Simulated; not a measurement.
# VH2, r2SCAN: a self-consistent calculation at fixed positions

Program: an electronic-structure code (development build), plane waves with its own PAW datasets. The cell is strained, with displaced atoms. It was generated, and needn't be a real material.

## Input

Lengths are in Å, energies in eV and positions fractional. Keys for the starting density, mixing and convergence are left out.

```yaml
crystal:
  lattice:
    - [0.002286, 2.131611, 2.152674]
    - [2.103789, -0.039889, 2.194849]
    - [2.108508, 2.178505, -0.044608]
  atoms:
    - { symbol: V, position: [0.997078, 0.984924, 0.003567] }
    - { symbol: H, position: [0.275676, 0.270668, 0.239982] }
    - { symbol: H, position: [0.729812, 0.762212, 0.756478] }
kpoints:
  mp_grid: { grid: [7, 7, 7], shift: [0.0, 0.5, 0.0] }
magnetization:
  spin_polarized: false
scf:
  occupations: { method: fermi_dirac, width: 0.0122 }
  lower_state_search: "off"
hamiltonian:
  pseudopotentials: { kind: paw }
  xc: r2scan
basis:
  ecutwfc: 500
```

## Result

- Free energy: -2949.4958 eV per cell, -983.1653 eV per atom (its zero depends on the PAW datasets)
- Energy extrapolated to zero smearing: -2949.4954 eV per cell
- Valence electrons: 15
- k-points at the start of the run: 172
- Spin: not polarised

Electrons near each atom are the smooth valence density's integral over a sphere (radii in Å: V 1.40, H 0.66). The spheres may overlap, only waves up to 11 Å⁻¹ are summed, and the values aren't ionic charges.

| Atom | Electrons |
|---|---|
| V 1 | 12.42 |
| H 2 | 0.75 |
| H 3 | 0.75 |

Long-wave Fourier components of the smooth valence density, as its integral over the cell times exp(-iG·r), in electrons:

| h k l | d, Å | Re | Im |
|---|---|---|---|
| 0 0 1 | 2.527 | 7.30 | -0.17 |
| 0 1 0 | 2.519 | 7.13 | 0.69 |
| 1 1 1 | 2.461 | 7.14 | 0.63 |
| 1 0 0 | 2.457 | 6.84 | 0.13 |
| 1 1 0 | 2.195 | 5.27 | 0.85 |
| 1 0 1 | 2.174 | 5.24 | -0.02 |
| 0 1 1 | 2.105 | 5.04 | 0.53 |
| 0 1 -1 | 1.576 | 4.68 | 0.40 |
| 1 0 -1 | 1.520 | 4.40 | 0.14 |
| 1 2 1 | 1.518 | 4.33 | 0.58 |
| 2 1 1 | 1.515 | 4.31 | 0.34 |
| 1 1 2 | 1.515 | 4.39 | 0.20 |
| 1 -1 0 | 1.510 | 4.34 | -0.24 |
| 1 1 -1 | 1.332 | 2.83 | 0.41 |

This state isn't known to be the ground state.
